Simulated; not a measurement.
# AgAsSe2, PBE: a self-consistent calculation at fixed positions

Program: an electronic-structure code (development build), plane waves with its own PAW datasets. The cell is strained, with displaced atoms. It was generated, and needn't be a real material.

## Input

Lengths are in Å, energies in eV and positions fractional. Keys for the starting density, mixing and convergence are left out.

```yaml
crystal:
  lattice:
    - [4.048819, -0.01859, -0.03394]
    - [-2.040509, 3.344333, 0.013699]
    - [-2.088657, 1.114418, 6.688793]
  atoms:
    - { symbol: Ag, position: [0.496156, 0.49347, 0.500535] }
    - { symbol: As, position: [0.003408, 0.992837, 0.002007] }
    - { symbol: Se, position: [0.253405, 0.743703, 0.773753] }
    - { symbol: Se, position: [0.74985, 0.274608, 0.216611] }
kpoints:
  mp_grid: { grid: [5, 6, 3], shift: [0.0, 0.0, 0.0] }
magnetization:
  spin_polarized: false
scf:
  occupations: { method: fermi_dirac, width: 0.1233 }
  lower_state_search: "off"
hamiltonian:
  pseudopotentials: { kind: paw }
  xc: pbe
basis:
  ecutwfc: 420
```

## Result

- Free energy: -23385.0031 eV per cell, -5846.2508 eV per atom (its zero depends on the PAW datasets)
- Energy extrapolated to zero smearing: -23384.9800 eV per cell
- Valence electrons: 66
- k-points at the start of the run: 46
- Spin: not polarised

Electrons near each atom are the smooth valence density's integral over a sphere (radii in Å: Ag 1.40, As 1.40, Se 1.40). The spheres may overlap, only waves up to 11 Å⁻¹ are summed, and the values aren't ionic charges.

| Atom | Electrons |
|---|---|
| Ag 1 | 17.84 |
| As 2 | 13.75 |
| Se 3 | 14.94 |
| Se 4 | 14.97 |

Long-wave Fourier components of the smooth valence density, as the integral over the cell of the density times exp(-iG·r), in electrons:

| h k l | d, Å | Re | Im |
|---|---|---|---|
| 0 0 1 | 6.672 | 1.44 | 0.06 |
| 1 -1 -1 | 3.432 | -4.70 | -0.40 |
| 1 0 0 | 3.387 | -3.24 | -0.56 |
| 0 0 2 | 3.336 | 2.50 | -1.67 |
| 0 1 0 | 3.291 | -5.15 | 0.02 |
| 1 0 -1 | 3.274 | 1.30 | 1.19 |
| 1 -1 0 | 3.269 | 1.09 | -2.00 |
| 0 1 1 | 3.162 | 1.01 | 1.44 |
| 1 -1 -2 | 2.873 | 42.3 | -0.79 |
| 1 0 1 | 2.818 | 42.0 | 0.34 |
| 0 1 -1 | 2.778 | 41.1 | -0.67 |
| 1 0 -2 | 2.632 | -9.06 | 0.15 |
| 1 -1 1 | 2.607 | -7.88 | -0.91 |
| 0 1 2 | 2.560 | -7.25 | -0.22 |

This state isn't known to be the ground state.
